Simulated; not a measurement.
# La2Rb2NO3, a composed functional: a self-consistent calculation at fixed positions

Program: an electronic-structure code (development build), plane waves with its own PAW datasets. The cell is a crystal's, with a point defect. It was generated, and needn't be a real material.

## Input

Lengths are in Å, energies in eV and positions fractional. Keys for the starting density, mixing and convergence are left out.

```yaml
crystal:
  lattice:
    - [5.514345, 3.149571, -0.003676]
    - [-1.889428, 3.238449, -0.001581]
    - [0.023822, -2.148404, 6.674079]
  atoms:
    - { symbol: La, position: [0.219244, 0.781104, 0.47647] }
    - { symbol: La, position: [0.726183, 0.27715, 0.483439] }
    - { symbol: Rb, position: [0.014912, 0.980503, 0.988913] }
    - { symbol: Rb, position: [0.506026, 0.474202, 0.013701] }
    - { symbol: "N", position: [0.126697, 0.358272, 0.671008] }
    - { symbol: O, position: [0.60087, 0.772278, 0.63463] }
    - { symbol: O, position: [0.397529, 0.168154, 0.351269] }
    - { symbol: O, position: [0.914692, 0.544178, 0.333901] }
kpoints:
  mp_grid: { grid: [3, 5, 3], shift: [0.5, 0.0, 0.0] }
magnetization:
  spin_polarized: false
scf:
  occupations: { method: fermi_dirac }
  lower_state_search: "off"
hamiltonian:
  pseudopotentials: { kind: paw }
  xc: { exchange: { rpbe: 0.82, rpw86: 0.18 }, correlation: pbe }
basis:
  ecutwfc: 420
```

## Result

- Free energy: -21196.4986 eV per cell, -2649.5623 eV per atom (its zero depends on the PAW datasets)
- Energy extrapolated to zero smearing: -21196.3978 eV per cell
- Valence electrons: 63
- k-points at the start of the run: 23
- Spin: not polarised

Electrons near each atom are the smooth valence density's integral over a sphere (radii in Å: La 1.40, Rb 1.40, N 1.02, O 0.95). The spheres may overlap, only waves up to 11 Å⁻¹ are summed, and the values aren't ionic charges.

| Atom | Electrons |
|---|---|
| La 1 | 8.58 |
| La 2 | 8.73 |
| Rb 3 | 7.50 |
| Rb 4 | 7.49 |
| N 5 | 4.64 |
| O 6 | 5.68 |
| O 7 | 5.72 |
| O 8 | 5.78 |

Long-wave Fourier components of the smooth valence density, as its integral over the cell times exp(-iG·r), in electrons:

| h k l | d, Å | Re | Im |
|---|---|---|---|
| 0 0 1 | 6.673 | -15.2 | -3.32 |
| 1 0 0 | 6.271 | -0.61 | -0.88 |
| 1 0 -1 | 4.978 | 1.49 | -0.35 |
| 1 0 1 | 4.247 | 1.36 | -0.87 |
| 0 1 -1 | 3.610 | 4.91 | -1.33 |
| 0 1 0 | 3.609 | -4.03 | -1.38 |
| 0 0 2 | 3.336 | 12.0 | 3.17 |
| 1 -1 0 | 3.200 | 0.32 | -5.35 |
| 1 1 -1 | 3.175 | 5.50 | 2.09 |
| 1 0 -2 | 3.159 | -3.35 | -2.42 |
| 2 0 0 | 3.135 | 5.36 | -3.56 |
| 1 -1 1 | 3.084 | 2.71 | 6.49 |
| 1 1 0 | 3.060 | 1.45 | -2.46 |
| 2 0 -1 | 3.027 | 0.20 | 2.69 |

This state isn't known to be the ground state.
